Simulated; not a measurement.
# MnAuSc, PBE: a self-consistent calculation at fixed positions

Program: an electronic-structure code (development build), plane waves with its own PAW datasets. The cell is a known structure type with other elements put in, then strained and with its atoms displaced. It was generated, and needn't be a real material.

## Input

Lengths are in Å, energies in eV and positions fractional. Keys for the starting density, mixing and convergence are left out.

```yaml
crystal:
  lattice:
    - [0.03918, 3.028942, 3.076182]
    - [3.013353, 0.070768, 3.044593]
    - [3.057434, 3.041435, 0.026688]
  atoms:
    - { symbol: Mn, position: [0.563796, 0.510589, 0.453087] }
    - { symbol: Au, position: [0.249221, 0.214166, 0.290388] }
    - { symbol: Sc, position: [0.973007, 0.004943, 0.986266] }
kpoints:
  mp_grid: { grid: [5, 5, 5], shift: [0.0, 0.0, 0.0] }
magnetization:
  spin_polarized: false
scf:
  occupations: { method: fermi_dirac }
  lower_state_search: "off"
hamiltonian:
  pseudopotentials: { kind: paw }
  xc: pbe
basis:
  ecutwfc: 420
```

## Result

- Free energy: -19182.1796 eV per cell, -6394.0599 eV per atom (its zero depends on the PAW datasets)
- Energy extrapolated to zero smearing: -19182.0721 eV per cell
- Valence electrons: 45
- k-points at the start of the run: 63
- Spin: not polarised

Electrons near each atom are the smooth valence density's integral over a sphere (radii in Å: Mn 1.40, Au 1.40, Sc 1.40). The spheres may overlap, only waves up to 11 Å⁻¹ are summed, and the values aren't ionic charges.

| Atom | Electrons |
|---|---|
| Mn 1 | 14.59 |
| Au 2 | 18.29 |
| Sc 3 | 9.85 |

Long-wave Fourier components of the smooth valence density, as its integral over the cell times exp(-iG·r), in electrons:

| h k l | d, Å | Re | Im |
|---|---|---|---|
| 1 1 1 | 3.541 | -3.90 | 16.9 |
| 0 0 1 | 3.499 | -7.08 | -15.4 |
| 1 0 0 | 3.479 | -3.35 | -7.41 |
| 0 1 0 | 3.431 | -1.27 | -12.1 |
| 1 1 0 | 3.047 | 4.17 | -6.59 |
| 0 1 1 | 3.015 | 4.78 | 3.06 |
| 1 0 1 | 2.998 | 5.13 | 3.38 |
| 2 1 1 | 2.158 | 18.8 | -2.82 |
| 1 1 2 | 2.156 | 19.9 | 0.21 |
| 1 0 -1 | 2.145 | 18.1 | -2.78 |
| 1 2 1 | 2.141 | 19.9 | 0.51 |
| 0 1 -1 | 2.117 | 18.5 | 0.20 |
| 1 -1 0 | 2.097 | 19.1 | -3.38 |
| 2 2 1 | 1.846 | -0.83 | -0.43 |

This state isn't known to be the ground state.
